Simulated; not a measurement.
# Bi2CO5, a composed functional: a self-consistent calculation at fixed positions

Program: an electronic-structure code (development build), plane waves with its own PAW datasets. The cell is strained, with displaced atoms. It was generated, and needn't be a real material.

## Input

Lengths are in Å, energies in eV and positions fractional. Keys for the starting density, mixing and convergence are left out.

```yaml
crystal:
  lattice:
    - [-0.017846, 3.936405, -0.037281]
    - [3.895817, -0.017859, 0.003844]
    - [1.932186, 2.025278, -6.895751]
  atoms:
    - { symbol: Bi, position: [0.007992, 9.9e-05, 0.981492] }
    - { symbol: Bi, position: [0.679654, 0.676571, 0.630691] }
    - { symbol: C, position: [0.334759, 0.34483, 0.319831] }
    - { symbol: O, position: [0.578002, 0.101861, 0.792542] }
    - { symbol: O, position: [0.101475, 0.604233, 0.788468] }
    - { symbol: O, position: [0.567491, 0.309086, 0.401537] }
    - { symbol: O, position: [0.029435, 0.281432, 0.391701] }
    - { symbol: O, position: [0.457235, 0.422623, 0.106163] }
kpoints:
  mp_grid: { grid: [5, 5, 3], shift: [0.0, 0.0, 0.5] }
magnetization:
  spin_polarized: false
scf:
  occupations: { method: cold, width: 0.085 }
  lower_state_search: "off"
hamiltonian:
  pseudopotentials: { kind: paw }
  xc: { exchange: r2scan, correlation: pbesol }
basis:
  ecutwfc: 500
```

## Result

- Free energy: -27948.6760 eV per cell, -3493.5845 eV per atom (its zero depends on the PAW datasets)
- Energy extrapolated to zero smearing: -27948.6769 eV per cell
- Valence electrons: 64
- k-points at the start of the run: 38
- Spin: not polarised

Electrons near each atom are the smooth valence density's integral over a sphere (radii in Å: Bi 1.40, C 1.06, O 0.95). The spheres may overlap, only waves up to 11 Å⁻¹ are summed, and the values aren't ionic charges.

| Atom | Electrons |
|---|---|
| Bi 1 | 12.47 |
| Bi 2 | 12.66 |
| C 3 | 6.25 |
| O 4 | 5.75 |
| O 5 | 5.74 |
| O 6 | 6.14 |
| O 7 | 6.24 |
| O 8 | 5.75 |

Long-wave Fourier components of the smooth valence density, as the integral over the cell of the density times exp(-iG·r), in electrons:

| h k l | d, Å | Re | Im |
|---|---|---|---|
| 0 0 1 | 6.878 | 0.79 | 8.35 |
| 1 0 1 | 3.803 | 0.85 | -6.17 |
| 1 0 0 | 3.765 | -0.78 | 5.25 |
| 0 1 0 | 3.750 | -3.44 | -5.61 |
| 0 1 1 | 3.747 | -3.79 | 4.65 |
| 0 0 2 | 3.439 | 1.93 | 4.21 |
| 1 0 2 | 3.015 | 13.8 | 9.63 |
| 0 1 -1 | 2.972 | 22.7 | -2.26 |
| 0 1 2 | 2.966 | 21.4 | 3.66 |
| 1 0 -1 | 2.959 | 12.8 | -7.56 |
| 1 -1 0 | 2.781 | 11.6 | -2.02 |
| 1 1 1 | 2.756 | 9.81 | 0.42 |
| 1 -1 1 | 2.592 | 3.06 | -7.08 |
| 1 1 2 | 2.569 | 4.61 | -4.71 |

This state isn't known to be the ground state.
